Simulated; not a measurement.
# HoGa3, a composed functional: a self-consistent calculation at fixed positions

Program: an electronic-structure code (development build), plane waves with its own PAW datasets. The cell matches entry 1522286 of the Crystallography Open Database, at 0.990 times its volume per atom.

## Input

Lengths are in Å, energies in eV and positions fractional. Keys for the starting density, mixing and convergence are left out.

```yaml
crystal:
  lattice:
    - [4.21249, 0.0, 0.0]
    - [0.0, 4.21249, 0.0]
    - [0.0, 0.0, 4.21249]
  atoms:
    - { symbol: Ho, position: [0.0, 0.0, 0.0] }
    - { symbol: Ga, position: [0.0, 0.5, 0.5] }
    - { symbol: Ga, position: [0.5, 0.0, 0.5] }
    - { symbol: Ga, position: [0.5, 0.5, 0.0] }
kpoints:
  mp_grid: { grid: [4, 4, 4], shift: [0.0, 0.0, 0.0] }
magnetization:
  spin_polarized: false
scf:
  occupations: { method: cold, width: 0.2961 }
  lower_state_search: "off"
hamiltonian:
  pseudopotentials: { kind: paw }
  xc:
    exchange: { pbe: { weight: 1.0, kappa: 1.133, mu: 0.1418 } }
    correlation: lda
basis:
  ecutwfc: 420
```

## Result

- Free energy: -22646.1121 eV per cell, -5661.5280 eV per atom (its zero depends on the PAW datasets)
- Energy extrapolated to zero smearing: -22646.0610 eV per cell
- Valence electrons: 60
- k-points at the start of the run: 10
- Spin: not polarised

Electrons near each atom are the smooth valence density's integral over a sphere (radii in Å: Ho 1.40, Ga 1.40). The spheres may overlap, only waves up to 11 Å⁻¹ are summed, and the values aren't ionic charges.

| Atom | Electrons |
|---|---|
| Ho 1 | 19.04 |
| Ga 2 | 12.01 |
| Ga 3 | 12.01 |
| Ga 4 | 12.01 |

Long-wave Fourier components of the smooth valence density, as its integral over the cell times exp(-iG·r), in electrons:

| h k l | d, Å | Re | Im |
|---|---|---|---|
| 0 0 1 | 4.213 | 5.85 | 0.00 |
| 0 1 0 | 4.213 | 5.85 | 0.00 |
| 1 0 0 | 4.213 | 5.85 | 0.00 |
| 0 1 1 | 2.979 | 4.40 | 0.00 |
| 0 1 -1 | 2.979 | 4.40 | 0.00 |
| 1 0 1 | 2.979 | 4.40 | 0.00 |
| 1 0 -1 | 2.979 | 4.40 | 0.00 |
| 1 1 0 | 2.979 | 4.40 | 0.00 |
| 1 -1 0 | 2.979 | 4.40 | 0.00 |
| 1 1 1 | 2.432 | 35.4 | 0.00 |
| 1 1 -1 | 2.432 | 35.4 | 0.00 |
| 1 -1 1 | 2.432 | 35.4 | 0.00 |
| 1 -1 -1 | 2.432 | 35.4 | 0.00 |
| 0 0 2 | 2.106 | 31.6 | 0.00 |

This state isn't known to be the ground state.
